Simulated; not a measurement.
# Ho4Ge5Ir2, PBE: a self-consistent calculation at fixed positions

Program: an electronic-structure code (development build), plane waves with its own PAW datasets. The cell is disordered. It was generated, and needn't be a real material.

## Input

Lengths are in Å, energies in eV and positions fractional. Keys for the starting density, mixing and convergence are left out.

```yaml
crystal:
  lattice:
    - [7.494746, 1.075056, -0.746938]
    - [-0.324181, 5.938972, 0.654235]
    - [-0.543361, -0.392727, 5.188068]
  atoms:
    - { symbol: Ho, position: [0.585394, 0.846564, 0.769013] }
    - { symbol: Ho, position: [0.732496, 0.334422, 0.72056] }
    - { symbol: Ho, position: [0.113736, 0.904593, 0.992289] }
    - { symbol: Ho, position: [0.952044, 0.685242, 0.453988] }
    - { symbol: Ge, position: [0.016299, 0.225967, 0.376286] }
    - { symbol: Ge, position: [0.354134, 0.544819, 0.913736] }
    - { symbol: Ge, position: [0.649134, 0.493508, 0.183457] }
    - { symbol: Ge, position: [0.381955, 0.102812, 0.332473] }
    - { symbol: Ge, position: [0.282521, 0.203661, 0.717177] }
    - { symbol: Ir, position: [0.695739, 0.074541, 0.253101] }
    - { symbol: Ir, position: [0.306407, 0.512202, 0.373991] }
kpoints:
  mp_grid: { grid: [3, 3, 4], shift: [0.0, 0.5, 0.5] }
magnetization:
  spin_polarized: false
scf:
  occupations: { method: fermi_dirac }
  lower_state_search: "off"
hamiltonian:
  pseudopotentials: { kind: paw }
  xc: pbe
basis:
  ecutwfc: 420
```

## Result

- Free energy: -90614.9752 eV per cell, -8237.7250 eV per atom (its zero depends on the PAW datasets)
- Energy extrapolated to zero smearing: -90613.6694 eV per cell
- Valence electrons: 188
- k-points at the start of the run: 18
- Spin: not polarised

Electrons near each atom are the smooth valence density's integral over a sphere (radii in Å: Ho 1.40, Ge 1.40, Ir 1.40). The spheres may overlap, only waves up to 11 Å⁻¹ are summed, and the values aren't ionic charges.

| Atom | Electrons |
|---|---|
| Ho 1 | 19.06 |
| Ho 2 | 19.05 |
| Ho 3 | 19.07 |
| Ho 4 | 19.09 |
| Ge 5 | 13.09 |
| Ge 6 | 13.30 |
| Ge 7 | 13.21 |
| Ge 8 | 13.23 |
| Ge 9 | 13.35 |
| Ir 10 | 16.03 |
| Ir 11 | 15.99 |

Long-wave Fourier components of the smooth valence density, as its integral over the cell times exp(-iG·r), in electrons:

| h k l | d, Å | Re | Im |
|---|---|---|---|
| 1 0 0 | 7.410 | -11.3 | -0.59 |
| 0 1 0 | 5.957 | -1.52 | -7.95 |
| 0 0 1 | 5.106 | -12.4 | -5.54 |
| 1 1 0 | 4.852 | 7.31 | 6.65 |
| 1 0 -1 | 4.701 | -10.7 | 6.51 |
| 1 -1 0 | 4.458 | 3.52 | -8.77 |
| 0 1 1 | 3.991 | 4.62 | 14.5 |
| 1 0 1 | 3.838 | -14.7 | -18.3 |
| 0 1 -1 | 3.772 | 15.6 | 13.8 |
| 2 0 0 | 3.705 | -15.7 | -10.3 |
| 1 1 -1 | 3.694 | 17.4 | -5.18 |
| 1 -1 -1 | 3.686 | 12.2 | -0.40 |
| 1 1 1 | 3.363 | 48.3 | -13.6 |
| 2 0 -1 | 3.360 | -15.6 | -16.6 |

This state isn't known to be the ground state.
